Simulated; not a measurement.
# Ho4I4Br4, PBE +U: a self-consistent calculation at fixed positions

Program: an electronic-structure code (development build), plane waves with its own PAW datasets. The cell is a known structure type with other elements put in, then strained and with its atoms displaced. It was generated, and needn't be a real material.

## Input

Lengths are in Å, energies in eV and positions fractional. Keys for the starting density, mixing and convergence are left out.

```yaml
crystal:
  lattice:
    - [8.430215, -0.230935, 0.118356]
    - [-0.130756, 4.597968, 0.065121]
    - [0.138525, 0.134613, 9.347232]
  atoms:
    - { symbol: Ho, position: [0.714702, 0.686728, 0.359472] }
    - { symbol: Ho, position: [0.780143, 0.279569, 0.858471] }
    - { symbol: Ho, position: [0.220886, 0.721156, 0.114598] }
    - { symbol: Ho, position: [0.282553, 0.297709, 0.648522] }
    - { symbol: I, position: [0.002101, 0.259806, 0.335454] }
    - { symbol: I, position: [0.509281, 0.762393, 0.82936] }
    - { symbol: I, position: [0.518892, 0.239237, 0.160333] }
    - { symbol: I, position: [0.944524, 0.807582, 0.679745] }
    - { symbol: Br, position: [0.653094, 0.26948, 0.607068] }
    - { symbol: Br, position: [0.903725, 0.70585, 0.028793] }
    - { symbol: Br, position: [0.148904, 0.225609, 0.939213] }
    - { symbol: Br, position: [0.381386, 0.729094, 0.424623] }
kpoints:
  mp_grid: { grid: [2, 4, 2], shift: [0.5, 0.5, 0.5] }
magnetization:
  spin_polarized: false
scf:
  occupations: { method: fermi_dirac }
hamiltonian:
  pseudopotentials: { kind: paw }
  xc: pbe
  hubbard:
    projectors: all-electron-ortho-atomic
    sites: [{ species: Ho, l: f, u_eff: 2.43 }]
basis:
  ecutwfc: 420
```

## Result

- Free energy: -86463.8153 eV per cell, -7205.3179 eV per atom (its zero depends on the PAW datasets)
- Energy extrapolated to zero smearing: -86463.5344 eV per cell
- Valence electrons: 180
- k-points at the start of the run: 8
- Spin: not polarised

Electrons near each atom are the smooth valence density's integral over a sphere (radii in Å: Ho 1.40, I 1.40, Br 1.40). The spheres may overlap, only waves up to 11 Å⁻¹ are summed, and the values aren't ionic charges.

| Atom | Electrons |
|---|---|
| Ho 1 | 18.92 |
| Ho 2 | 19.05 |
| Ho 3 | 18.96 |
| Ho 4 | 18.91 |
| I 5 | 15.14 |
| I 6 | 15.18 |
| I 7 | 15.16 |
| I 8 | 15.18 |
| Br 9 | 6.25 |
| Br 10 | 6.23 |
| Br 11 | 6.21 |
| Br 12 | 6.15 |

Eigenvalues of the Hubbard occupation matrices (for one spin):

- Ho 1 4f: 0.01 0.50 0.99 0.99 1.00 1.00 1.00
- Ho 2 4f: 0.01 0.47 0.99 0.99 0.99 1.00 1.00
- Ho 3 4f: 0.01 0.49 0.99 0.99 1.00 1.00 1.00
- Ho 4 4f: 0.01 0.52 0.99 0.99 1.00 1.00 1.00

Long-wave Fourier components of the smooth valence density, as its integral over the cell times exp(-iG·r), in electrons:

| h k l | d, Å | Re | Im |
|---|---|---|---|
| 0 0 1 | 9.341 | 5.73 | 6.50 |
| 1 0 0 | 8.417 | -1.15 | 7.34 |
| 1 0 1 | 6.349 | -8.99 | -4.75 |
| 1 0 -1 | 6.162 | -0.79 | -5.11 |
| 0 0 2 | 4.671 | -25.4 | 1.67 |
| 0 1 0 | 4.591 | -13.8 | -1.55 |
| 2 0 0 | 4.209 | -13.1 | 3.31 |
| 0 1 1 | 4.170 | 13.1 | 7.99 |
| 1 0 2 | 4.137 | -45.4 | -6.01 |
| 1 -1 0 | 4.130 | 4.21 | 0.46 |
| 0 1 -1 | 4.073 | -7.99 | -3.83 |
| 1 0 -2 | 4.033 | 50.8 | -11.3 |
| 1 1 0 | 3.938 | 1.77 | -2.62 |
| 2 0 1 | 3.881 | -20.2 | -11.4 |

This state isn't known to be the ground state.
